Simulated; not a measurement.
# K4B2As4, a composed functional: a self-consistent calculation at fixed positions

Program: an electronic-structure code (development build), plane waves with its own PAW datasets. The cell is a slab in vacuum. It was generated, and needn't be a real material.

## Input

Lengths are in Å, energies in eV and positions fractional. Keys for the starting density, mixing and convergence are left out.

```yaml
crystal:
  lattice:
    - [8.029228, 0.0, 0.0]
    - [3.306408, 7.778576, 0.0]
    - [0.0, 0.0, 20.24748809]
  atoms:
    - { symbol: K, position: [0.373603, 0.353711, 0.58019484] }
    - { symbol: K, position: [0.07044, 0.238569, 0.42542916] }
    - { symbol: K, position: [0.962388, 0.776399, 0.54176849] }
    - { symbol: K, position: [0.455894, 0.84329, 0.45726978] }
    - { symbol: B, position: [0.840417, 0.17891, 0.55992625] }
    - { symbol: B, position: [0.605894, 0.416328, 0.44375068] }
    - { symbol: As, position: [0.098507, 0.085234, 0.57008275] }
    - { symbol: As, position: [0.341132, 0.488433, 0.41980516] }
    - { symbol: As, position: [0.713462, 0.488925, 0.52669368] }
    - { symbol: As, position: [0.723416, 0.104188, 0.46949061] }
kpoints:
  mp_grid: { grid: [3, 3, 1], shift: [0.0, 0.5, 0.0] }
magnetization:
  spin_polarized: false
scf:
  occupations: { method: fermi_dirac }
  lower_state_search: "off"
hamiltonian:
  pseudopotentials: { kind: paw }
  xc: { exchange: slater, correlation: pbe }
efield:
  axis: 3
  dipole_correction: true
basis:
  ecutwfc: 420
```

## Result

- Free energy: -25135.8538 eV per cell, -2513.5854 eV per atom (its zero depends on the PAW datasets)
- Energy extrapolated to zero smearing: -25135.7263 eV per cell
- Valence electrons: 102
- k-points at the start of the run: 5
- Spin: not polarised

Electrons near each atom are the smooth valence density's integral over a sphere (radii in Å: K 1.40, B 1.15, As 1.40). The spheres may overlap, only waves up to 11 Å⁻¹ are summed, and the values aren't ionic charges.

| Atom | Electrons |
|---|---|
| K 1 | 7.79 |
| K 2 | 7.81 |
| K 3 | 7.83 |
| K 4 | 7.81 |
| B 5 | 2.53 |
| B 6 | 2.51 |
| As 7 | 14.08 |
| As 8 | 13.92 |
| As 9 | 13.95 |
| As 10 | 13.84 |

Long-wave Fourier components of the smooth valence density, as its integral over the cell times exp(-iG·r), in electrons:

| h k l | d, Å | Re | Im |
|---|---|---|---|
| 0 0 1 | 20.247 | -93.9 | -0.92 |
| 0 0 2 | 10.124 | 72.1 | 1.37 |
| 0 1 0 | 7.779 | -4.51 | -21.3 |
| 1 0 0 | 7.389 | -0.66 | 2.18 |
| 0 1 1 | 7.261 | 4.25 | 24.2 |
| 0 1 -1 | 7.261 | 2.74 | 13.2 |
| 1 0 1 | 6.941 | -1.23 | 3.12 |
| 1 0 -1 | 6.941 | 2.73 | -12.5 |
| 1 1 0 | 6.863 | 21.3 | -1.41 |
| 0 0 3 | 6.749 | -43.0 | -1.11 |
| 1 1 1 | 6.500 | -14.3 | 1.73 |
| 1 1 -1 | 6.500 | -25.0 | 1.98 |
| 0 1 2 | 6.168 | -1.93 | -20.4 |
| 0 1 -2 | 6.168 | 0.08 | -3.37 |

This state isn't known to be the ground state.
